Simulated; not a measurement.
# Ge2LaNb2, PBE: a self-consistent calculation at fixed positions

Program: an electronic-structure code (development build), plane waves with its own PAW datasets. The cell is a known structure type with other elements put in, then strained and with its atoms displaced. It was generated, and needn't be a real material.

## Input

Lengths are in Å, energies in eV and positions fractional. Keys for the starting density, mixing and convergence are left out.

```yaml
crystal:
  lattice:
    - [-0.116134, 4.130495, -0.064006]
    - [4.464661, -0.116134, -0.038906]
    - [2.236798, 2.110057, -6.783695]
  atoms:
    - { symbol: Ge, position: [0.430422, 0.400413, 0.274501] }
    - { symbol: Ge, position: [0.604718, 0.646697, 0.739563] }
    - { symbol: La, position: [0.051736, 0.975068, 0.990208] }
    - { symbol: Nb, position: [0.745073, 0.260062, 0.465664] }
    - { symbol: Nb, position: [0.234704, 0.75999, 0.50015] }
kpoints:
  mp_grid: { grid: [5, 4, 3], shift: [0.0, 0.0, 0.5] }
magnetization:
  spin_polarized: false
scf:
  occupations: { method: fermi_dirac }
  lower_state_search: "off"
hamiltonian:
  pseudopotentials: { kind: paw }
  xc: pbe
basis:
  ecutwfc: 420
```

## Result

- Free energy: -23944.9296 eV per cell, -4788.9859 eV per atom (its zero depends on the PAW datasets)
- Energy extrapolated to zero smearing: -23944.8675 eV per cell
- Valence electrons: 65
- k-points at the start of the run: 31
- Spin: not polarised

Electrons near each atom are the smooth valence density's integral over a sphere (radii in Å: Ge 1.40, La 1.40, Nb 1.40). The spheres may overlap, only waves up to 11 Å⁻¹ are summed, and the values aren't ionic charges.

| Atom | Electrons |
|---|---|
| Ge 1 | 13.46 |
| Ge 2 | 13.06 |
| La 3 | 8.10 |
| Nb 4 | 11.50 |
| Nb 5 | 11.30 |

Long-wave Fourier components of the smooth valence density, as its integral over the cell times exp(-iG·r), in electrons:

| h k l | d, Å | Re | Im |
|---|---|---|---|
| 0 0 1 | 6.729 | -16.4 | -1.74 |
| 0 1 1 | 4.257 | -9.74 | 4.02 |
| 0 1 0 | 4.209 | -10.0 | 3.40 |
| 1 0 1 | 3.979 | -2.29 | 0.09 |
| 1 0 0 | 3.909 | -12.8 | 0.29 |
| 0 0 2 | 3.365 | -0.98 | 5.61 |
| 0 1 2 | 3.193 | 23.9 | -2.35 |
| 0 1 -1 | 3.132 | 20.9 | -1.40 |
| 1 -1 0 | 3.114 | 9.13 | -3.04 |
| 1 0 2 | 3.085 | 19.8 | -5.29 |
| 1 0 -1 | 2.990 | 13.5 | -2.23 |
| 1 1 1 | 2.949 | 7.90 | -7.25 |
| 1 -1 1 | 2.837 | 9.31 | 1.54 |
| 1 -1 -1 | 2.815 | 17.6 | -1.37 |

This state isn't known to be the ground state.
